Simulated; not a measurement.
# Co4Sb4S4, PBE: a self-consistent calculation at fixed positions

Program: an electronic-structure code (development build), plane waves with its own PAW datasets. The cell is a known structure type with other elements put in, then strained and with its atoms displaced. It was generated, and needn't be a real material.

## Input

Lengths are in Å, energies in eV and positions fractional. Keys for the starting density, mixing and convergence are left out.

```yaml
crystal:
  lattice:
    - [6.071786, 0.135931, -0.035594]
    - [0.135931, 6.03145, -0.077451]
    - [-0.035594, -0.077451, 5.665045]
  atoms:
    - { symbol: Co, position: [0.971748, 0.984057, 0.026773] }
    - { symbol: Co, position: [0.485037, 0.991084, 0.51475] }
    - { symbol: Co, position: [0.478124, 0.498453, 0.017989] }
    - { symbol: Co, position: [0.954925, 0.522898, 0.52003] }
    - { symbol: Sb, position: [0.660888, 0.631256, 0.639896] }
    - { symbol: Sb, position: [0.892385, 0.374224, 0.096744] }
    - { symbol: Sb, position: [0.10628, 0.850294, 0.316273] }
    - { symbol: Sb, position: [0.339682, 0.156642, 0.869097] }
    - { symbol: S, position: [0.402107, 0.346718, 0.400833] }
    - { symbol: S, position: [0.113068, 0.598982, 0.931839] }
    - { symbol: S, position: [0.908213, 0.090702, 0.567482] }
    - { symbol: S, position: [0.619994, 0.856506, 0.108957] }
kpoints:
  mp_grid: { grid: [3, 3, 3], shift: [0.0, 0.0, 0.0] }
magnetization:
  spin_polarized: false
scf:
  occupations: { method: tetrahedron }
  lower_state_search: "off"
hamiltonian:
  pseudopotentials: { kind: paw }
  xc: pbe
basis:
  ecutwfc: 420
```

## Result

- Free energy: -50046.3789 eV per cell, -4170.5316 eV per atom (its zero depends on the PAW datasets)
- Valence electrons: 152
- k-points at the start of the run: 14
- Spin: not polarised

Electrons near each atom are the smooth valence density's integral over a sphere (radii in Å: Co 1.39, Sb 1.40, S 1.32). The spheres may overlap, only waves up to 11 Å⁻¹ are summed, and the values aren't ionic charges.

| Atom | Electrons |
|---|---|
| Co 1 | 17.48 |
| Co 2 | 16.85 |
| Co 3 | 16.96 |
| Co 4 | 17.28 |
| Sb 5 | 13.62 |
| Sb 6 | 13.44 |
| Sb 7 | 13.78 |
| Sb 8 | 13.18 |
| S 9 | 5.30 |
| S 10 | 5.66 |
| S 11 | 5.36 |
| S 12 | 5.32 |

Long-wave Fourier components of the smooth valence density, as its integral over the cell times exp(-iG·r), in electrons:

| h k l | d, Å | Re | Im |
|---|---|---|---|
| 1 0 0 | 6.067 | 5.94 | 3.69 |
| 0 1 0 | 6.025 | -2.57 | 4.55 |
| 0 0 1 | 5.663 | 5.29 | -2.64 |
| 1 1 0 | 4.374 | -5.79 | -10.1 |
| 1 -1 0 | 4.183 | 6.92 | -19.1 |
| 0 1 -1 | 4.181 | -6.52 | -10.0 |
| 1 0 -1 | 4.163 | 5.95 | 9.60 |
| 1 0 1 | 4.117 | 1.40 | -22.2 |
| 0 1 1 | 4.074 | 1.47 | -18.3 |
| 1 1 -1 | 3.508 | 31.0 | 27.1 |
| 1 1 1 | 3.417 | 42.6 | -14.6 |
| 1 -1 1 | 3.381 | 35.2 | 16.5 |
| 1 -1 -1 | 3.348 | 33.6 | 2.79 |
| 2 0 0 | 3.033 | 46.2 | 16.9 |

This state isn't known to be the ground state.
